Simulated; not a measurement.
# Zn3Au3, PBE: a self-consistent calculation at fixed positions

Program: an electronic-structure code (development build), plane waves with its own PAW datasets. The cell is a slab in vacuum. It was generated, and needn't be a real material.

## Input

Lengths are in Å, energies in eV and positions fractional. Keys for the starting density, mixing and convergence are left out.

```yaml
crystal:
  lattice:
    - [3.03091, 0.0, 0.0]
    - [-0.246157, 4.24018, 0.0]
    - [0.0, 0.0, 18.540712]
  atoms:
    - { symbol: Zn, position: [0.483172, 0.303829, 0.058594] }
    - { symbol: Zn, position: [0.469662, 0.725942, 0.180924] }
    - { symbol: Zn, position: [0.517192, 0.22622, 0.310761] }
    - { symbol: Au, position: [0.015018, 0.710146, 0.044387] }
    - { symbol: Au, position: [0.040751, 0.266674, 0.176301] }
    - { symbol: Au, position: [0.96196, 0.761586, 0.289633] }
kpoints:
  mp_grid: { grid: [6, 4, 1], shift: [0.5, 0.0, 0.0] }
magnetization:
  spin_polarized: false
scf:
  occupations: { method: fermi_dirac }
  lower_state_search: "off"
hamiltonian:
  pseudopotentials: { kind: paw }
  xc: pbe
basis:
  ecutwfc: 420
```

## Result

- Free energy: -49403.7409 eV per cell, -8233.9568 eV per atom (its zero depends on the PAW datasets)
- Energy extrapolated to zero smearing: -49403.7014 eV per cell
- Valence electrons: 93
- k-points at the start of the run: 12
- Spin: not polarised

Electrons near each atom are the smooth valence density's integral over a sphere (radii in Å: Zn 1.40, Au 1.40). The spheres may overlap, only waves up to 11 Å⁻¹ are summed, and the values aren't ionic charges.

| Atom | Electrons |
|---|---|
| Zn 1 | 11.67 |
| Zn 2 | 11.73 |
| Zn 3 | 11.31 |
| Au 4 | 17.96 |
| Au 5 | 18.07 |
| Au 6 | 18.04 |

Long-wave Fourier components of the smooth valence density, as its integral over the cell times exp(-iG·r), in electrons:

| h k l | d, Å | Re | Im |
|---|---|---|---|
| 0 0 1 | 18.541 | 33.4 | -66.1 |
| 0 0 2 | 9.270 | -18.5 | -23.8 |
| 0 0 3 | 6.180 | 10.4 | 0.57 |
| 0 0 4 | 4.635 | 10.6 | -22.1 |
| 0 1 0 | 4.240 | -7.44 | 5.14 |
| 0 1 1 | 4.133 | -7.10 | 5.05 |
| 0 1 -1 | 4.133 | -10.2 | 0.06 |
| 0 1 2 | 3.856 | -8.49 | 9.46 |
| 0 1 -2 | 3.856 | -2.36 | -5.98 |
| 0 0 5 | 3.708 | -4.13 | -9.22 |
| 0 1 3 | 3.496 | -3.07 | 15.5 |
| 0 1 -3 | 3.496 | 5.10 | 3.92 |
| 0 1 4 | 3.129 | 6.78 | 13.5 |
| 0 1 -4 | 3.129 | -7.81 | 11.5 |

This state isn't known to be the ground state.
